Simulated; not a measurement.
# O7As2Mg2, r2SCAN: a self-consistent calculation at fixed positions

Program: an electronic-structure code (development build), plane waves with its own PAW datasets. The cell matches entry 1528705 of the Crystallography Open Database, at 1.026 times its volume per atom.

## Input

Lengths are in Å, energies in eV and positions fractional. Keys for the starting density, mixing and convergence are left out.

```yaml
crystal:
  lattice:
    - [3.319695, 4.289285, 0.0]
    - [3.319695, -4.289285, 0.0]
    - [1.151719, 0.0, -4.660865]
  atoms:
    - { symbol: O, position: [0.395, 0.065, 0.292] }
    - { symbol: O, position: [0.935, 0.605, 0.708] }
    - { symbol: O, position: [0.605, 0.935, 0.708] }
    - { symbol: O, position: [0.065, 0.395, 0.292] }
    - { symbol: As, position: [0.23, 0.23, 0.108] }
    - { symbol: As, position: [0.77, 0.77, 0.892] }
    - { symbol: O, position: [0.406, 0.406, 0.761] }
    - { symbol: O, position: [0.594, 0.594, 0.239] }
    - { symbol: O, position: [0.0, 0.0, 0.0] }
    - { symbol: Mg, position: [0.303, 0.697, 0.5] }
    - { symbol: Mg, position: [0.697, 0.303, 0.5] }
kpoints:
  mp_grid: { grid: [4, 4, 4], shift: [0.5, 0.5, 0.5] }
magnetization:
  spin_polarized: false
scf:
  occupations: { method: fermi_dirac }
  lower_state_search: "off"
hamiltonian:
  pseudopotentials: { kind: paw }
  xc: r2scan
basis:
  ecutwfc: 500
```

## Result

- Free energy: -17565.9376 eV per cell, -1596.9034 eV per atom (its zero depends on the PAW datasets)
- Energy extrapolated to zero smearing: -17565.9376 eV per cell
- Valence electrons: 92
- k-points at the start of the run: 20
- Spin: not polarised

Electrons near each atom are the smooth valence density's integral over a sphere (radii in Å: O 0.95, As 1.40, Mg 1.40). The spheres may overlap, only waves up to 11 Å⁻¹ are summed, and the values aren't ionic charges.

| Atom | Electrons |
|---|---|
| O 1 | 5.85 |
| O 2 | 5.85 |
| O 3 | 5.85 |
| O 4 | 5.85 |
| As 5 | 16.43 |
| As 6 | 16.43 |
| O 7 | 5.77 |
| O 8 | 5.77 |
| O 9 | 5.94 |
| Mg 10 | 9.43 |
| Mg 11 | 9.43 |

Long-wave Fourier components of the smooth valence density, as its integral over the cell times exp(-iG·r), in electrons:

| h k l | d, Å | Re | Im |
|---|---|---|---|
| 0 1 0 | 5.153 | -4.74 | 0.00 |
| 1 0 0 | 5.153 | -4.74 | 0.00 |
| 0 0 1 | 4.661 | 2.71 | 0.00 |
| 1 -1 0 | 4.289 | 16.3 | 0.00 |
| 0 1 1 | 3.843 | -6.70 | 0.00 |
| 1 0 1 | 3.843 | -6.70 | 0.00 |
| 1 1 0 | 3.223 | -15.3 | 0.00 |
| 0 1 -1 | 3.168 | 26.9 | 0.00 |
| 1 0 -1 | 3.168 | 26.9 | 0.00 |
| 1 -1 1 | 3.156 | 34.5 | 0.00 |
| 1 -1 -1 | 3.156 | 34.5 | 0.00 |
| 1 1 1 | 3.010 | -35.3 | 0.00 |
| 1 -2 0 | 2.614 | 8.67 | 0.00 |
| 2 -1 0 | 2.614 | 8.67 | 0.00 |

This state isn't known to be the ground state.
